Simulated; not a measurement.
# NiCr2S4, r2SCAN: a self-consistent calculation at fixed positions

Program: an electronic-structure code (development build), plane waves with its own PAW datasets. The cell matches entry 1008079 of the Crystallography Open Database, at 0.968 times its volume per atom.

## Input

Lengths are in Å, energies in eV and positions fractional. Keys for the starting density, mixing and convergence are left out.

```yaml
crystal:
  lattice:
    - [-3.03873448, 1.69144452, 5.50862925]
    - [2.83680964, -1.69144452, 5.50862925]
    - [3.03873448, 1.69144452, -5.50862925]
  atoms:
    - { symbol: Ni, position: [0.5, 0.5, 0.0] }
    - { symbol: Cr, position: [0.242, 0.2513, 0.0093] }
    - { symbol: Cr, position: [0.758, 0.7487, 0.9907] }
    - { symbol: S, position: [0.87, 0.218, 0.348] }
    - { symbol: S, position: [0.13, 0.782, 0.652] }
    - { symbol: S, position: [0.381, 0.704, 0.323] }
    - { symbol: S, position: [0.619, 0.296, 0.677] }
kpoints:
  mp_grid: { grid: [6, 4, 6], shift: [0.5, 0.0, 0.5] }
magnetization:
  spin_polarized: false
scf:
  occupations: { method: fermi_dirac }
  lower_state_search: "off"
hamiltonian:
  pseudopotentials: { kind: paw }
  xc: r2scan
basis:
  ecutwfc: 500
```

## Result

- Free energy: -16236.6813 eV per cell, -2319.5259 eV per atom (its zero depends on the PAW datasets)
- Energy extrapolated to zero smearing: -16236.5114 eV per cell
- Valence electrons: 70
- k-points at the start of the run: 72
- Spin: not polarised

Electrons near each atom are the smooth valence density's integral over a sphere (radii in Å: Ni 1.38, Cr 1.40, S 1.32). The spheres may overlap, only waves up to 11 Å⁻¹ are summed, and the values aren't ionic charges.

| Atom | Electrons |
|---|---|
| Ni 1 | 17.84 |
| Cr 2 | 13.52 |
| Cr 3 | 13.52 |
| S 4 | 5.50 |
| S 5 | 5.50 |
| S 6 | 5.44 |
| S 7 | 5.44 |

Long-wave Fourier components of the smooth valence density, as its integral over the cell times exp(-iG·r), in electrons:

| h k l | d, Å | Re | Im |
|---|---|---|---|
| 1 1 -1 | 5.509 | -7.69 | 0.00 |
| 1 0 -1 | 5.224 | -14.0 | 0.00 |
| 0 1 0 | 5.145 | -17.1 | 0.00 |
| 0 1 -1 | 3.234 | -13.3 | 0.00 |
| 1 0 0 | 3.234 | -13.3 | 0.00 |
| 2 1 -2 | 3.140 | -15.9 | 0.00 |
| 1 2 -1 | 3.089 | -15.5 | 0.00 |
| 1 -1 -1 | 2.937 | 27.0 | 0.00 |
| 0 0 1 | 2.932 | 26.7 | 0.00 |
| 1 -1 0 | 2.932 | 26.7 | 0.00 |
| 2 2 -2 | 2.754 | 21.5 | 0.00 |
| 2 0 -2 | 2.612 | 2.92 | 0.00 |
| 1 1 -2 | 2.598 | -10.6 | 0.00 |
| 2 0 -1 | 2.598 | -10.6 | 0.00 |

This state isn't known to be the ground state.
